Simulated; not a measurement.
# TeTa, r2SCAN: a self-consistent calculation at fixed positions

Program: an electronic-structure code (development build), plane waves with its own PAW datasets. The system is an isolated atom, molecule or cluster in a periodic box.

## Input

Lengths are in Å, energies in eV and positions fractional. Keys for the starting density, mixing and convergence are left out.

```yaml
crystal:
  lattice:
    - [15.197552, 0.0, 0.0]
    - [0.0, 11.059881, 0.0]
    - [0.0, 0.0, 12.419916]
  atoms:
    - { symbol: Te, position: [0.169144, 0.744065, 0.673895] }
    - { symbol: Ta, position: [0.897755, 0.794195, 0.760051] }
kpoints:
  mp_grid: { grid: [1, 1, 1], shift: [0.0, 0.0, 0.0] }
magnetization:
  spin_polarized: false
scf:
  occupations: { method: fermi_dirac, width: 0.0261 }
  lower_state_search: "off"
hamiltonian:
  pseudopotentials: { kind: paw }
  xc: r2scan
basis:
  ecutwfc: 500
```

## Result

- Free energy: -16926.9089 eV per cell, -8463.4544 eV per atom (its zero depends on the PAW datasets)
- Energy extrapolated to zero smearing: -16926.8664 eV per cell
- Valence electrons: 29
- k-points at the start of the run: 1
- Spin: not polarised

Electrons near each atom are the smooth valence density's integral over a sphere (radii in Å: Te 1.40, Ta 1.40). The spheres may overlap, only waves up to 11 Å⁻¹ are summed, and the values aren't ionic charges.

| Atom | Electrons |
|---|---|
| Te 1 | 13.84 |
| Ta 2 | 10.56 |

Long-wave Fourier components of the smooth valence density, as its integral over the cell times exp(-iG·r), in electrons:

| h k l | d, Å | Re | Im |
|---|---|---|---|
| 1 0 0 | 15.198 | 17.6 | -6.44 |
| 0 0 1 | 12.420 | -6.41 | 25.9 |
| 0 1 0 | 11.060 | 2.70 | 26.9 |
| 1 0 1 | 9.617 | 1.95 | 22.5 |
| 1 0 -1 | 9.617 | -7.61 | -9.48 |
| 1 1 0 | 8.943 | 8.72 | 18.6 |
| 1 -1 0 | 8.943 | -4.18 | -13.9 |
| 0 1 1 | 8.260 | -23.6 | -3.50 |
| 0 1 -1 | 8.260 | 24.5 | -8.74 |
| 2 0 0 | 7.599 | -4.45 | -1.73 |
| 1 1 1 | 7.257 | -22.9 | 4.23 |
| 1 1 -1 | 7.257 | 11.1 | -9.86 |
| 1 -1 1 | 7.257 | 19.0 | -0.06 |
| 1 -1 -1 | 7.257 | -6.12 | 5.29 |

This state isn't known to be the ground state.
